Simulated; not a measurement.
# CeHg, r2SCAN with spin-orbit coupling: a self-consistent calculation at fixed positions

Program: an electronic-structure code (development build), plane waves with its own PAW datasets. The cell is a known structure type with other elements put in, then strained and with its atoms displaced. It was generated, and needn't be a real material.

## Input

Lengths are in Å, energies in eV and positions fractional. Keys for the starting density, mixing and convergence are left out.

```yaml
crystal:
  lattice:
    - [-0.138567, 3.186528, 3.420482]
    - [2.892206, -0.018114, 3.30003]
    - [3.006002, 3.179871, -0.13191]
  atoms:
    - { symbol: Ce, position: [0.994607, 0.948871, 0.030541], spin: 1, spin_axis: [-0.02963, 0.68134, 0.73137] }
    - { symbol: Hg, position: [0.487827, 0.499597, 0.502698] }
kpoints:
  mp_grid: { grid: [5, 5, 5], shift: [0.0, 0.0, 0.5] }
magnetization:
  noncollinear: true
  spin_orbit: true
scf:
  occupations: { method: fermi_dirac }
hamiltonian:
  pseudopotentials: { kind: paw_fr }
  xc: r2scan
basis:
  ecutwfc: 500
```

## Result

- Free energy: -20378.5359 eV per cell, -10189.2679 eV per atom (its zero depends on the PAW datasets)
- Energy extrapolated to zero smearing: -20378.4779 eV per cell
- Valence electrons: 32
- k-points at the start of the run: 125
- Spin: spinor wavefunctions
- Total spin moment of the cell: about (-0.1, 1.1, 1.1) μB

Electrons near each atom are the smooth valence density's integral over a sphere (radii in Å: Ce 1.40, Hg 1.40). The spheres may overlap, only waves up to 11 Å⁻¹ are summed, and the values aren't ionic charges. The spin moments are the program's own, under a smooth weight round each atom that overlaps its neighbours', so an atom can show some of a neighbour's spin and they needn't add up to the total.

| Atom | Electrons | Spin moment (x, y, z), μB |
|---|---|---|
| Ce 1 | 9.25 | -0.03, 0.71, 0.77 |
| Hg 2 | 18.74 | 0.00, 0.03, 0.04 |

Long-wave Fourier components of the smooth valence density, as its integral over the cell times exp(-iG·r), in electrons:

| h k l | d, Å | Re | Im |
|---|---|---|---|
| 1 0 0 | 3.795 | -8.43 | -0.93 |
| 0 0 1 | 3.782 | -8.57 | -0.95 |
| 0 1 0 | 3.611 | -8.70 | 1.85 |
| 1 1 1 | 3.582 | -8.43 | 0.07 |
| 1 1 0 | 3.418 | 18.9 | 2.98 |
| 1 0 1 | 3.192 | 18.0 | 0.01 |
| 0 1 1 | 3.012 | 17.0 | 0.40 |
| 1 0 -1 | 2.353 | 12.3 | 1.54 |
| 0 1 -1 | 2.337 | 12.0 | 1.55 |
| 2 1 1 | 2.328 | 12.1 | 1.87 |
| 1 -1 0 | 2.200 | 11.0 | 0.01 |
| 1 1 2 | 2.182 | 11.0 | 0.33 |
| 1 2 1 | 2.176 | 10.7 | 1.60 |
| 1 1 -1 | 2.071 | -6.43 | 0.21 |

A later search on this cell and these settings reached a state 2.7 meV per atom lower, so the state above isn't the ground state. An open f shell has many self-consistent states, and a run often ends in a higher one.
